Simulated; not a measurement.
# Ru4Er4Ge4, a composed functional: a self-consistent calculation at fixed positions

Program: an electronic-structure code (development build), plane waves with its own PAW datasets. The cell matches entry 1532096 of the Crystallography Open Database, at 1.040 times its volume per atom.

## Input

Lengths are in Å, energies in eV and positions fractional. Keys for the starting density, mixing and convergence are left out.

```yaml
crystal:
  lattice:
    - [7.037971, 0.0, 0.0]
    - [0.0, 4.387161, 0.0]
    - [0.0, 0.0, 7.360362]
  atoms:
    - { symbol: Ru, position: [0.34547, 0.25, 0.43771] }
    - { symbol: Ru, position: [0.15453, 0.75, 0.93771] }
    - { symbol: Ru, position: [0.84547, 0.25, 0.06229] }
    - { symbol: Ru, position: [0.65453, 0.75, 0.56229] }
    - { symbol: Er, position: [0.00745, 0.25, 0.6919] }
    - { symbol: Er, position: [0.49255, 0.75, 0.1919] }
    - { symbol: Er, position: [0.50745, 0.25, 0.8081] }
    - { symbol: Er, position: [0.99255, 0.75, 0.3081] }
    - { symbol: Ge, position: [0.20722, 0.25, 0.10653] }
    - { symbol: Ge, position: [0.29278, 0.75, 0.60653] }
    - { symbol: Ge, position: [0.70722, 0.25, 0.39347] }
    - { symbol: Ge, position: [0.79278, 0.75, 0.89347] }
kpoints:
  mp_grid: { grid: [3, 4, 3], shift: [0.0, 0.0, 0.5] }
magnetization:
  spin_polarized: false
scf:
  occupations: { method: cold, width: 0.0767 }
  lower_state_search: "off"
hamiltonian:
  pseudopotentials: { kind: paw }
  xc: { exchange: rpw86, correlation: pbe }
basis:
  ecutwfc: 420
```

## Result

- Free energy: -89609.8583 eV per cell, -7467.4882 eV per atom (its zero depends on the PAW datasets)
- Energy extrapolated to zero smearing: -89609.8794 eV per cell
- Valence electrons: 208
- k-points at the start of the run: 12
- Spin: not polarised

Electrons near each atom are the smooth valence density's integral over a sphere (radii in Å: Ru 1.40, Er 1.40, Ge 1.40). The spheres may overlap, only waves up to 11 Å⁻¹ are summed, and the values aren't ionic charges.

| Atom | Electrons |
|---|---|
| Ru 1 | 15.22 |
| Ru 2 | 15.22 |
| Ru 3 | 15.22 |
| Ru 4 | 15.22 |
| Er 5 | 20.11 |
| Er 6 | 20.11 |
| Er 7 | 20.11 |
| Er 8 | 20.11 |
| Ge 9 | 13.24 |
| Ge 10 | 13.24 |
| Ge 11 | 13.24 |
| Ge 12 | 13.24 |

Long-wave Fourier components of the smooth valence density, as its integral over the cell times exp(-iG·r), in electrons:

| h k l | d, Å | Re | Im |
|---|---|---|---|
| 1 0 1 | 5.087 | 11.4 | 0.00 |
| 1 0 -1 | 5.087 | 11.4 | 0.00 |
| 0 1 1 | 3.768 | 17.2 | 0.00 |
| 0 1 -1 | 3.768 | -17.2 | 0.00 |
| 0 0 2 | 3.680 | -6.60 | 0.00 |
| 2 0 0 | 3.519 | 11.2 | 0.00 |
| 1 1 1 | 3.322 | 2.36 | 0.00 |
| 1 1 -1 | 3.322 | 2.36 | 0.00 |
| 1 -1 1 | 3.322 | -2.36 | 0.00 |
| 1 -1 -1 | 3.322 | -2.36 | 0.00 |
| 1 0 2 | 3.261 | -15.8 | 0.00 |
| 1 0 -2 | 3.261 | 15.8 | 0.00 |
| 2 0 1 | 3.175 | 7.00 | 0.00 |
| 2 0 -1 | 3.175 | -7.00 | 0.00 |

This state isn't known to be the ground state.
